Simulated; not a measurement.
# Te4K4Mn2, r2SCAN: a self-consistent calculation at fixed positions

Program: an electronic-structure code (development build), plane waves with its own PAW datasets. The cell is strained, with displaced atoms. It was generated, and needn't be a real material.

## Input

Lengths are in Å, energies in eV and positions fractional. Keys for the starting density, mixing and convergence are left out.

```yaml
crystal:
  lattice:
    - [0.026049, -0.068092, 6.82127]
    - [7.294647, -0.040508, 0.028342]
    - [3.596096, 6.862583, -3.466334]
  atoms:
    - { symbol: Te, position: [0.89173, 0.307431, 0.782267] }
    - { symbol: Te, position: [0.108458, 0.67841, 0.22182] }
    - { symbol: Te, position: [0.620583, 0.084208, 0.221517] }
    - { symbol: Te, position: [0.389939, 0.925654, 0.777717] }
    - { symbol: K, position: [0.144758, 0.194978, 0.286342] }
    - { symbol: K, position: [0.846332, 0.823943, 0.703747] }
    - { symbol: K, position: [0.363683, 0.48636, 0.696705] }
    - { symbol: K, position: [0.628415, 0.533511, 0.290234] }
    - { symbol: Mn, position: [0.26274, 0.992445, 0.009447] }
    - { symbol: Mn, position: [0.762853, 0.000295, 0.006321] }
kpoints:
  mp_grid: { grid: [3, 3, 3], shift: [0.5, 0.5, 0.0] }
magnetization:
  spin_polarized: false
scf:
  occupations: { method: fermi_dirac, width: 0.1001 }
  lower_state_search: "off"
hamiltonian:
  pseudopotentials: { kind: paw }
  xc: r2scan
basis:
  ecutwfc: 500
```

## Result

- Free energy: -41960.8201 eV per cell, -4196.0820 eV per atom (its zero depends on the PAW datasets)
- Energy extrapolated to zero smearing: -41960.5772 eV per cell
- Valence electrons: 130
- k-points at the start of the run: 14
- Spin: not polarised

Electrons near each atom are the smooth valence density's integral over a sphere (radii in Å: Te 1.40, K 1.40, Mn 1.40). The spheres may overlap, only waves up to 11 Å⁻¹ are summed, and the values aren't ionic charges.

| Atom | Electrons |
|---|---|
| Te 1 | 14.18 |
| Te 2 | 14.19 |
| Te 3 | 14.20 |
| Te 4 | 14.19 |
| K 5 | 7.85 |
| K 6 | 7.84 |
| K 7 | 7.84 |
| K 8 | 7.84 |
| Mn 9 | 14.19 |
| Mn 10 | 14.23 |

Long-wave Fourier components of the smooth valence density, as the integral over the cell of the density times exp(-iG·r), in electrons:

| h k l | d, Å | Re | Im |
|---|---|---|---|
| 0 0 1 | 6.847 | 29.7 | -1.73 |
| 0 1 0 | 6.468 | 32.0 | -0.06 |
| 0 1 1 | 6.409 | 33.2 | 0.57 |
| 1 0 -1 | 6.154 | 1.49 | 1.13 |
| 1 0 0 | 6.056 | -0.39 | 0.66 |
| 1 1 0 | 5.000 | -0.45 | 0.76 |
| 1 -1 -1 | 4.963 | -4.26 | -0.29 |
| 1 1 -1 | 4.082 | -23.4 | -1.05 |
| 1 -1 -2 | 4.032 | 21.2 | -0.88 |
| 1 -1 0 | 4.005 | -22.3 | 2.96 |
| 1 1 1 | 3.996 | 23.1 | -0.61 |
| 0 1 -1 | 3.889 | 26.7 | -1.07 |
| 0 1 2 | 3.851 | 27.2 | -0.76 |
| 1 0 -2 | 3.829 | 0.82 | -0.96 |

This state isn't known to be the ground state. Spin polarisation was switched off, and a magnetic state may lie much lower.
